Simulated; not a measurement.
# Pb2Cl2F2H2, PBE with spin-orbit coupling: a self-consistent calculation at fixed positions

Program: an electronic-structure code (development build), plane waves with its own PAW datasets. The cell is a known structure type with other elements put in, then strained and with its atoms displaced. It was generated, and needn't be a real material.

## Input

Lengths are in Å, energies in eV and positions fractional. Keys for the starting density, mixing and convergence are left out.

```yaml
crystal:
  lattice:
    - [-0.004033, 4.17293, -0.006436]
    - [5.626261, -2.091934, 0.01224]
    - [-2.209407, 2.098932, -6.720963]
  atoms:
    - { symbol: Pb, position: [0.158635, 0.103317, 0.761886] }
    - { symbol: Pb, position: [0.788387, 0.886289, 0.23761] }
    - { symbol: Cl, position: [0.420327, 0.659075, 0.817273] }
    - { symbol: Cl, position: [0.547978, 0.350588, 0.182541] }
    - { symbol: F, position: [0.191846, 0.817266, 0.415417] }
    - { symbol: F, position: [0.804894, 0.204863, 0.588792] }
    - { symbol: H, position: [0.122868, 0.61699, 0.421801] }
    - { symbol: H, position: [0.883356, 0.345357, 0.581864] }
kpoints:
  mp_grid: { grid: [5, 4, 3], shift: [0.0, 0.0, 0.5] }
magnetization:
  noncollinear: true
  spin_orbit: true
scf:
  occupations: { method: fermi_dirac, width: 0.0123 }
hamiltonian:
  pseudopotentials: { kind: paw_fr }
  xc: pbe
basis:
  ecutwfc: 420
```

## Result

- Free energy: -27696.7042 eV per cell, -3462.0880 eV per atom (its zero depends on the PAW datasets)
- Energy extrapolated to zero smearing: -27696.7036 eV per cell
- Valence electrons: 58
- k-points at the start of the run: 31
- Spin: spinor wavefunctions, with every site's spin moment under 0.01 μB

Electrons near each atom are the smooth valence density's integral over a sphere (radii in Å: Pb 1.40, Cl 1.28, F 0.96, H 0.66). The spheres may overlap, only waves up to 11 Å⁻¹ are summed, and the values aren't ionic charges.

| Atom | Electrons |
|---|---|
| Pb 1 | 11.88 |
| Pb 2 | 11.87 |
| Cl 3 | 6.14 |
| Cl 4 | 6.13 |
| F 5 | 6.72 |
| F 6 | 6.95 |
| H 7 | 0.63 |
| H 8 | 1.66 |

Long-wave Fourier components of the smooth valence density, as its integral over the cell times exp(-iG·r), in electrons:

| h k l | d, Å | Re | Im |
|---|---|---|---|
| 0 0 1 | 6.714 | -5.81 | 0.15 |
| 0 1 0 | 5.340 | 14.1 | 0.36 |
| 0 1 -1 | 5.016 | -16.0 | 0.00 |
| 1 -1 1 | 3.857 | 6.84 | 0.48 |
| 1 0 0 | 3.849 | 3.68 | 0.34 |
| 0 1 1 | 3.658 | 6.74 | 0.59 |
| 1 0 1 | 3.626 | 6.06 | 2.82 |
| 1 -1 0 | 3.623 | 7.32 | 1.76 |
| 0 0 2 | 3.357 | -15.9 | -0.18 |
| 0 1 -2 | 3.356 | 5.44 | -1.09 |
| 1 -1 2 | 3.122 | -16.7 | -2.34 |
| 1 0 -1 | 3.111 | -17.1 | -2.70 |
| 0 2 -1 | 2.801 | -15.8 | -0.64 |
| 1 -2 1 | 2.789 | 14.4 | 2.22 |

This state isn't known to be the ground state.
